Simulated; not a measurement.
# Al3Y3Si2Au, PBEsol: a self-consistent calculation at fixed positions

Program: an electronic-structure code (development build), plane waves with its own PAW datasets. The cell is a known structure type with other elements put in, then strained and with its atoms displaced. It was generated, and needn't be a real material.

## Input

Lengths are in Å, energies in eV and positions fractional. Keys for the starting density, mixing and convergence are left out.

```yaml
crystal:
  lattice:
    - [3.504861, 5.820976, -0.021214]
    - [-3.450432, 5.789551, 0.059391]
    - [-0.04822, 0.013186, 4.287549]
  atoms:
    - { symbol: Al, position: [0.204667, 0.795851, 0.574039] }
    - { symbol: Al, position: [0.782924, 0.000193, 0.474527] }
    - { symbol: Al, position: [0.995578, 0.229539, 0.470668] }
    - { symbol: "Y", position: [0.583957, 0.420368, 0.014298] }
    - { symbol: "Y", position: [0.41312, 0.007131, 0.966114] }
    - { symbol: "Y", position: [0.985096, 0.564249, 0.978054] }
    - { symbol: Si, position: [0.295221, 0.357316, 0.502537] }
    - { symbol: Si, position: [0.660462, 0.65611, 0.492297] }
    - { symbol: Au, position: [0.011873, 0.989133, 0.984807] }
kpoints:
  mp_grid: { grid: [3, 3, 4], shift: [0.0, 0.0, 0.0] }
magnetization:
  spin_polarized: false
scf:
  occupations: { method: fermi_dirac, width: 0.0601 }
  lower_state_search: "off"
hamiltonian:
  pseudopotentials: { kind: paw }
  xc: pbesol
basis:
  ecutwfc: 420
```

## Result

- Free energy: -27214.1441 eV per cell, -3023.7938 eV per atom (its zero depends on the PAW datasets)
- Energy extrapolated to zero smearing: -27214.1201 eV per cell
- Valence electrons: 69
- k-points at the start of the run: 19
- Spin: not polarised

Electrons near each atom are the smooth valence density's integral over a sphere (radii in Å: Al 1.40, Y 1.40, Si 1.40, Au 1.40). The spheres may overlap, only waves up to 11 Å⁻¹ are summed, and the values aren't ionic charges.

| Atom | Electrons |
|---|---|
| Al 1 | 2.54 |
| Al 2 | 2.24 |
| Al 3 | 2.37 |
| Y 4 | 9.00 |
| Y 5 | 9.00 |
| Y 6 | 9.04 |
| Si 7 | 3.37 |
| Si 8 | 3.39 |
| Au 9 | 18.27 |

Long-wave Fourier components of the smooth valence density, as its integral over the cell times exp(-iG·r), in electrons:

| h k l | d, Å | Re | Im |
|---|---|---|---|
| 1 0 0 | 5.990 | 10.8 | -0.82 |
| 0 1 0 | 5.941 | 8.87 | 0.05 |
| 1 1 0 | 5.805 | 9.10 | -2.19 |
| 0 0 1 | 4.287 | 28.2 | 3.42 |
| 0 1 1 | 3.515 | 7.63 | 2.42 |
| 1 0 -1 | 3.513 | 7.09 | -1.84 |
| 1 -1 0 | 3.477 | 8.28 | -11.8 |
| 1 0 1 | 3.459 | 10.3 | 1.03 |
| 1 1 1 | 3.459 | 8.80 | -2.02 |
| 0 1 -1 | 3.439 | 9.74 | -2.09 |
| 1 1 -1 | 3.438 | 8.28 | -0.21 |
| 2 1 0 | 3.395 | 7.48 | 8.22 |
| 1 2 0 | 3.368 | 9.34 | -7.06 |
| 2 0 0 | 2.995 | 19.8 | -1.15 |

This state isn't known to be the ground state.
